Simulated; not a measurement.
# In2Pt2B6, PBE: a self-consistent calculation at fixed positions

Program: an electronic-structure code (development build), plane waves with its own PAW datasets. The cell is a known structure type with other elements put in, then strained and with its atoms displaced. It was generated, and needn't be a real material.

## Input

Lengths are in Å, energies in eV and positions fractional. Keys for the starting density, mixing and convergence are left out.

```yaml
crystal:
  lattice:
    - [3.37402, 0.01839, 0.019078]
    - [-1.671084, 2.856782, -0.006418]
    - [0.069814, 0.013186, 12.402883]
  atoms:
    - { symbol: In, position: [0.995809, 0.008789, 0.996997] }
    - { symbol: In, position: [0.00673, 0.990698, 0.50187] }
    - { symbol: Pt, position: [0.674807, 0.340141, 0.251476] }
    - { symbol: Pt, position: [0.295077, 0.6719, 0.74507] }
    - { symbol: B, position: [0.65466, 0.313939, 0.080029] }
    - { symbol: B, position: [0.3465, 0.671692, 0.589422] }
    - { symbol: B, position: [0.695541, 0.388891, 0.40766] }
    - { symbol: B, position: [0.299642, 0.681299, 0.915773] }
    - { symbol: B, position: [0.976319, 0.96551, 0.243431] }
    - { symbol: B, position: [0.985401, 0.025066, 0.743492] }
kpoints:
  mp_grid: { grid: [6, 6, 2], shift: [0.5, 0.5, 0.0] }
magnetization:
  spin_polarized: false
scf:
  occupations: { method: fermi_dirac }
  lower_state_search: "off"
hamiltonian:
  pseudopotentials: { kind: paw }
  xc: pbe
basis:
  ecutwfc: 420
```

## Result

- Free energy: -37163.3714 eV per cell, -3716.3371 eV per atom (its zero depends on the PAW datasets)
- Energy extrapolated to zero smearing: -37163.3085 eV per cell
- Valence electrons: 80
- k-points at the start of the run: 36
- Spin: not polarised

Electrons near each atom are the smooth valence density's integral over a sphere (radii in Å: In 1.40, Pt 1.40, B 1.15). The spheres may overlap, only waves up to 11 Å⁻¹ are summed, and the values aren't ionic charges.

| Atom | Electrons |
|---|---|
| In 1 | 12.31 |
| In 2 | 12.17 |
| Pt 3 | 17.96 |
| Pt 4 | 17.96 |
| B 5 | 2.88 |
| B 6 | 3.09 |
| B 7 | 3.03 |
| B 8 | 2.92 |
| B 9 | 3.66 |
| B 10 | 3.61 |

Long-wave Fourier components of the smooth valence density, as its integral over the cell times exp(-iG·r), in electrons:

| h k l | d, Å | Re | Im |
|---|---|---|---|
| 0 0 1 | 12.402 | -0.54 | 0.40 |
| 0 0 2 | 6.201 | -9.42 | -0.82 |
| 0 0 3 | 4.134 | 2.28 | 0.96 |
| 0 0 4 | 3.101 | 37.2 | 1.49 |
| 1 0 0 | 2.921 | 7.22 | -0.56 |
| 1 -1 0 | 2.894 | 1.58 | -1.89 |
| 0 1 0 | 2.866 | 3.78 | 0.82 |
| 1 0 1 | 2.851 | 21.5 | 2.50 |
| 1 0 -1 | 2.837 | -21.1 | -1.54 |
| 1 -1 1 | 2.823 | -18.6 | -1.15 |
| 1 -1 -1 | 2.812 | 18.0 | 3.12 |
| 0 1 1 | 2.793 | -18.3 | -0.21 |
| 0 1 -1 | 2.791 | 19.5 | -2.36 |
| 1 0 2 | 2.654 | 16.5 | 0.74 |

This state isn't known to be the ground state.
